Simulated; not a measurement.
# SrO6GeHg, PBE with spin-orbit coupling: a self-consistent calculation at fixed positions

Program: an electronic-structure code (development build), plane waves with its own PAW datasets. The cell is a known structure type with other elements put in, then strained and with its atoms displaced. It was generated, and needn't be a real material.

## Input

Lengths are in Å, energies in eV and positions fractional. Keys for the starting density, mixing and convergence are left out.

```yaml
crystal:
  lattice:
    - [2.630159, 4.437661, -0.008236]
    - [-2.319042, 4.258037, -0.043871]
    - [0.038015, -0.032093, 5.157391]
  atoms:
    - { symbol: Sr, position: [0.000821, 9.4e-05, 0.001791] }
    - { symbol: O, position: [0.381365, 0.629304, 0.319996] }
    - { symbol: O, position: [0.003401, 0.373536, 0.309243] }
    - { symbol: O, position: [0.620488, 0.002781, 0.311801] }
    - { symbol: O, position: [0.989609, 0.641346, 0.68737] }
    - { symbol: O, position: [0.626445, 0.377878, 0.689109] }
    - { symbol: O, position: [0.378742, 0.992352, 0.688417] }
    - { symbol: Ge, position: [0.661646, 0.674291, 0.504083] }
    - { symbol: Hg, position: [0.337746, 0.333833, 0.499983] }
kpoints:
  mp_grid: { grid: [4, 4, 4], shift: [0.0, 0.0, 0.0] }
magnetization:
  noncollinear: true
  spin_orbit: true
scf:
  occupations: { method: fermi_dirac, width: 0.1148 }
hamiltonian:
  pseudopotentials: { kind: paw_fr }
  xc: pbe
basis:
  ecutwfc: 420
```

## Result

- Free energy: -25089.8428 eV per cell, -2787.7603 eV per atom (its zero depends on the PAW datasets)
- Energy extrapolated to zero smearing: -25089.8425 eV per cell
- Valence electrons: 80
- k-points at the start of the run: 36
- Spin: spinor wavefunctions, with every site's spin moment under 0.01 μB

Electrons near each atom are the smooth valence density's integral over a sphere (radii in Å: Sr 1.40, O 0.95, Ge 1.40, Hg 1.40). The spheres may overlap, only waves up to 11 Å⁻¹ are summed, and the values aren't ionic charges.

| Atom | Electrons |
|---|---|
| Sr 1 | 8.12 |
| O 2 | 5.86 |
| O 3 | 5.77 |
| O 4 | 5.90 |
| O 5 | 5.79 |
| O 6 | 5.81 |
| O 7 | 5.88 |
| Ge 8 | 15.46 |
| Hg 9 | 20.63 |

Long-wave Fourier components of the smooth valence density, as its integral over the cell times exp(-iG·r), in electrons:

| h k l | d, Å | Re | Im |
|---|---|---|---|
| 0 0 1 | 5.157 | -33.6 | 0.32 |
| 1 0 0 | 4.432 | -12.0 | -3.24 |
| 1 1 0 | 4.339 | -10.6 | 3.42 |
| 0 1 0 | 4.165 | -10.0 | -2.52 |
| 1 0 1 | 3.373 | 18.7 | 2.55 |
| 1 0 -1 | 3.350 | 19.8 | 2.82 |
| 1 1 -1 | 3.342 | 17.8 | -3.10 |
| 1 1 1 | 3.299 | 17.6 | -2.64 |
| 0 1 -1 | 3.271 | 18.5 | 1.93 |
| 0 1 1 | 3.211 | 16.4 | 1.75 |
| 2 1 0 | 2.579 | 11.5 | -0.07 |
| 0 0 2 | 2.578 | 6.16 | -0.34 |
| 1 -1 0 | 2.470 | 11.6 | 0.16 |
| 1 2 0 | 2.421 | 10.8 | -0.68 |

This state isn't known to be the ground state.
